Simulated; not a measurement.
# Al7N8, r2SCAN: a self-consistent calculation at fixed positions

Program: an electronic-structure code (development build), plane waves with its own PAW datasets. The cell is a crystal's, with a point defect. It was generated, and needn't be a real material.

## Input

Lengths are in Å, energies in eV and positions fractional. Keys for the starting density, mixing and convergence are left out.

```yaml
crystal:
  lattice:
    - [0.0, 4.34822377, 4.34822377]
    - [4.34822377, 0.0, 4.34822377]
    - [4.34822377, 4.34822377, 0.0]
  atoms:
    - { symbol: Al, position: [0.0, 0.0, 0.5] }
    - { symbol: Al, position: [0.0, 0.5, 0.0] }
    - { symbol: Al, position: [0.0, 0.5, 0.5] }
    - { symbol: Al, position: [0.5, 0.0, 0.0] }
    - { symbol: Al, position: [0.5, 0.0, 0.5] }
    - { symbol: Al, position: [0.5, 0.5, 0.0] }
    - { symbol: Al, position: [0.5, 0.5, 0.5] }
    - { symbol: "N", position: [0.125, 0.125, 0.125], spin: 0.75 }
    - { symbol: "N", position: [0.125, 0.125, 0.625], spin: 0.75 }
    - { symbol: "N", position: [0.125, 0.625, 0.125], spin: 0.75 }
    - { symbol: "N", position: [0.125, 0.625, 0.625] }
    - { symbol: "N", position: [0.625, 0.125, 0.125], spin: 0.75 }
    - { symbol: "N", position: [0.625, 0.125, 0.625] }
    - { symbol: "N", position: [0.625, 0.625, 0.125] }
    - { symbol: "N", position: [0.625, 0.625, 0.625] }
kpoints:
  mp_grid: { grid: [4, 4, 4], shift: [0.0, 0.0, 0.0] }
magnetization:
  spin_polarized: true
scf:
  occupations: { method: fermi_dirac }
hamiltonian:
  pseudopotentials: { kind: paw }
  xc: r2scan
basis:
  ecutwfc: 500
```

## Result

- Free energy: -6877.2501 eV per cell, -458.4833 eV per atom (its zero depends on the PAW datasets)
- Energy extrapolated to zero smearing: -6877.2335 eV per cell
- Valence electrons: 61
- k-points at the start of the run: 8
- Spin: collinear
- Total spin moment of the cell: about 3.0 μB

Electrons near each atom are the smooth valence density's integral over a sphere (radii in Å: Al 1.40, N 1.02). The spheres may overlap, only waves up to 11 Å⁻¹ are summed, and the values aren't ionic charges. The spin moments are the program's own, from other spheres that don't overlap.

| Atom | Electrons | Spin moment, μB |
|---|---|---|
| Al 1 | 3.50 | 0.00 |
| Al 2 | 3.50 | 0.00 |
| Al 3 | 3.50 | 0.00 |
| Al 4 | 3.50 | 0.00 |
| Al 5 | 3.50 | 0.00 |
| Al 6 | 3.50 | 0.00 |
| Al 7 | 3.52 | 0.00 |
| N 8 | 4.93 | 0.55 |
| N 9 | 4.93 | 0.55 |
| N 10 | 4.93 | 0.55 |
| N 11 | 5.23 | 0.00 |
| N 12 | 4.93 | 0.55 |
| N 13 | 5.23 | 0.00 |
| N 14 | 5.23 | 0.00 |
| N 15 | 5.23 | 0.00 |

Long-wave Fourier components of the smooth valence density, as its integral over the cell times exp(-iG·r), in electrons:

| h k l | d, Å | Re | Im |
|---|---|---|---|
| 0 0 1 | 5.021 | -1.71 | 0.13 |
| 0 1 0 | 5.021 | -1.71 | 0.13 |
| 1 0 0 | 5.021 | -1.71 | 0.13 |
| 1 1 1 | 5.021 | -1.71 | -0.13 |
| 0 1 1 | 4.348 | -1.28 | 0.00 |
| 1 0 1 | 4.348 | -1.28 | 0.00 |
| 1 1 0 | 4.348 | -1.28 | 0.00 |
| 0 1 -1 | 3.075 | -0.63 | 0.00 |
| 1 0 -1 | 3.075 | -0.63 | 0.00 |
| 1 1 2 | 3.075 | -0.63 | 0.00 |
| 1 2 1 | 3.075 | -0.63 | 0.00 |
| 1 -1 0 | 3.075 | -0.63 | 0.00 |
| 2 1 1 | 3.075 | -0.63 | 0.00 |
| 0 1 2 | 2.622 | -0.14 | 0.12 |

This state isn't known to be the ground state.
